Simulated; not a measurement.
# Br6Ir2, a composed functional: a self-consistent calculation at fixed positions

Program: an electronic-structure code (development build), plane waves with its own PAW datasets. The cell is a known structure type with other elements put in, at an estimated volume. It was generated, and needn't be a real material.

## Input

Lengths are in Å, energies in eV and positions fractional. Keys for the starting density, mixing and convergence are left out.

```yaml
crystal:
  lattice:
    - [5.932604, 0.0, 0.0]
    - [0.0, 5.932604, 0.0]
    - [0.0, 0.0, 5.932604]
  atoms:
    - { symbol: Br, position: [0.25, 0.0, 0.5] }
    - { symbol: Br, position: [0.5, 0.75, 0.0] }
    - { symbol: Br, position: [0.75, 0.0, 0.5] }
    - { symbol: Br, position: [0.5, 0.25, 0.0] }
    - { symbol: Br, position: [0.0, 0.5, 0.75] }
    - { symbol: Br, position: [0.0, 0.5, 0.25] }
    - { symbol: Ir, position: [0.0, 0.0, 0.0] }
    - { symbol: Ir, position: [0.5, 0.5, 0.5] }
kpoints:
  mp_grid: { grid: [2, 2, 2], shift: [0, 0, 0] }
magnetization:
  spin_polarized: false
scf:
  occupations: { method: gaussian, width: 0.0155 }
hamiltonian:
  pseudopotentials: { kind: paw }
  xc:
    exchange: pbe
    correlation: pbe
    exx: { coeff: 0.186, omega: 0.288 }
basis:
  ecutwfc: 420
```

## Result

The hybrid ran on the mesh above. Its free energy and density were then corrected to a 3×3×3 mesh, by adding the change that a PBE run showed between the two meshes.

- Free energy: -40567.1082 eV per cell, -5070.8885 eV per atom (its zero depends on the PAW datasets)
- Valence electrons: 76
- k-points at the start of the run: 4
- Spin: not polarised

Electrons near each atom are the smooth valence density's integral over a sphere (radii in Å: Br 1.40, Ir 1.40). The spheres may overlap, only waves up to 11 Å⁻¹ are summed, and the values aren't ionic charges.

| Atom | Electrons |
|---|---|
| Br 1 | 5.86 |
| Br 2 | 5.86 |
| Br 3 | 5.86 |
| Br 4 | 5.86 |
| Br 5 | 5.86 |
| Br 6 | 5.86 |
| Ir 7 | 15.23 |
| Ir 8 | 15.23 |

Long-wave Fourier components of the smooth valence density, as the integral over the cell of the density times exp(-iG·r), in electrons:

| h k l | d, Å | Re | Im |
|---|---|---|---|
| 0 1 1 | 4.195 | 16.5 | 0.00 |
| 0 1 -1 | 4.195 | 16.5 | 0.00 |
| 1 0 1 | 4.195 | 16.5 | 0.00 |
| 1 0 -1 | 4.195 | 16.5 | 0.00 |
| 1 1 0 | 4.195 | 16.5 | 0.00 |
| 1 -1 0 | 4.195 | 16.5 | 0.00 |
| 0 0 2 | 2.966 | 24.7 | 0.00 |
| 0 2 0 | 2.966 | 24.7 | 0.00 |
| 2 0 0 | 2.966 | 24.7 | 0.00 |
| 0 1 2 | 2.653 | 8.59 | 0.00 |
| 0 1 -2 | 2.653 | 8.59 | 0.00 |
| 0 2 1 | 2.653 | -8.59 | 0.00 |
| 0 2 -1 | 2.653 | -8.59 | 0.00 |
| 1 0 2 | 2.653 | -8.59 | 0.00 |

This state isn't known to be the ground state.
